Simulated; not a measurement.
# Ag4Hg2S4, BLYP: a self-consistent calculation at fixed positions

Program: an electronic-structure code (development build), plane waves with its own PAW datasets. The cell matches entry 9009717 of the Crystallography Open Database, at 1.034 times its volume per atom.

## Input

Lengths are in Å, energies in eV and positions fractional. Keys for the starting density, mixing and convergence are left out.

```yaml
crystal:
  lattice:
    - [4.084132, 0.0, 0.0]
    - [0.0, 8.093647, 0.0]
    - [-1.958784, 0.0, 6.35924]
  atoms:
    - { symbol: Ag, position: [0.6297, 0.1511, 0.4081] }
    - { symbol: Ag, position: [0.3703, 0.6511, 0.0919] }
    - { symbol: Ag, position: [0.3703, 0.8489, 0.5919] }
    - { symbol: Ag, position: [0.6297, 0.3489, 0.9081] }
    - { symbol: Hg, position: [0.0, 0.0, 0.0] }
    - { symbol: Hg, position: [0.0, 0.5, 0.5] }
    - { symbol: S, position: [0.2014, 0.3705, 0.2338] }
    - { symbol: S, position: [0.7986, 0.8705, 0.2662] }
    - { symbol: S, position: [0.7986, 0.6295, 0.7662] }
    - { symbol: S, position: [0.2014, 0.1295, 0.7338] }
kpoints:
  mp_grid: { grid: [5, 3, 3], shift: [0.0, 0.0, 0.0] }
magnetization:
  spin_polarized: false
scf:
  occupations: { method: fermi_dirac }
  lower_state_search: "off"
hamiltonian:
  pseudopotentials: { kind: paw }
  xc: blyp
basis:
  ecutwfc: 420
```

## Result

- Free energy: -61731.6676 eV per cell, -6173.1668 eV per atom (its zero depends on the PAW datasets)
- Energy extrapolated to zero smearing: -61731.6632 eV per cell
- Valence electrons: 140
- k-points at the start of the run: 16
- Spin: not polarised

Electrons near each atom are the smooth valence density's integral over a sphere (radii in Å: Ag 1.40, Hg 1.40, S 1.32). The spheres may overlap, only waves up to 11 Å⁻¹ are summed, and the values aren't ionic charges.

| Atom | Electrons |
|---|---|
| Ag 1 | 17.99 |
| Ag 2 | 17.99 |
| Ag 3 | 17.99 |
| Ag 4 | 17.99 |
| Hg 5 | 18.64 |
| Hg 6 | 18.64 |
| S 7 | 5.34 |
| S 8 | 5.34 |
| S 9 | 5.34 |
| S 10 | 5.34 |

Long-wave Fourier components of the smooth valence density, as its integral over the cell times exp(-iG·r), in electrons:

| h k l | d, Å | Re | Im |
|---|---|---|---|
| 0 1 1 | 5.000 | 0.31 | 0.00 |
| 0 1 -1 | 5.000 | 0.31 | 0.00 |
| 0 2 0 | 4.047 | 10.1 | 0.00 |
| 1 0 0 | 3.903 | -6.23 | 0.00 |
| 1 1 0 | 3.516 | 23.9 | 0.00 |
| 1 -1 0 | 3.516 | -23.9 | 0.00 |
| 1 1 -1 | 3.494 | 24.8 | 0.00 |
| 1 -1 -1 | 3.494 | 24.8 | 0.00 |
| 0 2 1 | 3.414 | -15.7 | 0.00 |
| 0 2 -1 | 3.414 | 15.7 | 0.00 |
| 0 0 2 | 3.180 | 36.0 | 0.00 |
| 0 1 2 | 2.959 | 35.8 | 0.00 |
| 0 1 -2 | 2.959 | -35.8 | 0.00 |
| 1 0 -2 | 2.922 | 42.7 | 0.00 |

This state isn't known to be the ground state.
